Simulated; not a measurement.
# Sb2Na2Ti2O, a composed functional: a self-consistent calculation at fixed positions

Program: an electronic-structure code (development build), plane waves with its own PAW datasets. The cell is strained, with displaced atoms. It was generated, and needn't be a real material.

## Input

Lengths are in Å, energies in eV and positions fractional. Keys for the starting density, mixing and convergence are left out.

```yaml
crystal:
  lattice:
    - [-0.013561, 4.208835, 0.001685]
    - [4.391653, -0.013561, 0.029753]
    - [2.129727, 2.094277, -8.485189]
  atoms:
    - { symbol: Sb, position: [0.127378, 0.109346, 0.757539] }
    - { symbol: Sb, position: [0.882822, 0.8759, 0.236791] }
    - { symbol: Na, position: [0.316876, 0.319927, 0.364054] }
    - { symbol: Na, position: [0.691227, 0.686114, 0.635907] }
    - { symbol: Ti, position: [0.509724, 0.000296, 0.998548] }
    - { symbol: Ti, position: [0.008189, 0.500271, 0.997153] }
    - { symbol: O, position: [0.502758, 0.498819, 0.997263] }
kpoints:
  mp_grid: { grid: [5, 4, 2], shift: [0.0, 0.5, 0.5] }
magnetization:
  spin_polarized: false
scf:
  occupations: { method: fermi_dirac }
  lower_state_search: "off"
hamiltonian:
  pseudopotentials: { kind: paw }
  xc: { exchange: r2scan, correlation: pbe }
basis:
  ecutwfc: 500
```

## Result

- Free energy: -21557.6110 eV per cell, -3079.6587 eV per atom (its zero depends on the PAW datasets)
- Energy extrapolated to zero smearing: -21557.5556 eV per cell
- Valence electrons: 78
- k-points at the start of the run: 20
- Spin: not polarised

Electrons near each atom are the smooth valence density's integral over a sphere (radii in Å: Sb 1.40, Na 1.40, Ti 1.40, O 0.95). The spheres may overlap, only waves up to 11 Å⁻¹ are summed, and the values aren't ionic charges.

| Atom | Electrons |
|---|---|
| Sb 1 | 13.23 |
| Sb 2 | 13.23 |
| Na 3 | 8.22 |
| Na 4 | 8.22 |
| Ti 5 | 10.72 |
| Ti 6 | 10.79 |
| O 7 | 5.71 |

Long-wave Fourier components of the smooth valence density, as its integral over the cell times exp(-iG·r), in electrons:

| h k l | d, Å | Re | Im |
|---|---|---|---|
| 0 0 1 | 8.500 | 18.6 | 0.43 |
| 0 1 0 | 4.266 | 5.57 | 0.86 |
| 0 0 2 | 4.250 | -1.38 | -0.14 |
| 0 1 1 | 4.238 | 4.72 | 0.95 |
| 1 0 0 | 4.086 | 5.16 | -0.19 |
| 1 0 1 | 4.085 | 4.77 | 0.10 |
| 0 1 -1 | 3.494 | -3.82 | -0.49 |
| 0 1 2 | 3.448 | -4.22 | -1.65 |
| 1 0 -1 | 3.380 | -4.23 | 0.47 |
| 1 0 2 | 3.377 | -3.51 | -0.25 |
| 1 -1 0 | 3.048 | 21.3 | -0.82 |
| 1 1 1 | 3.029 | 21.3 | 0.68 |
| 1 -1 1 | 2.877 | -16.2 | 0.49 |
| 1 1 0 | 2.862 | -17.3 | 1.19 |

This state isn't known to be the ground state.
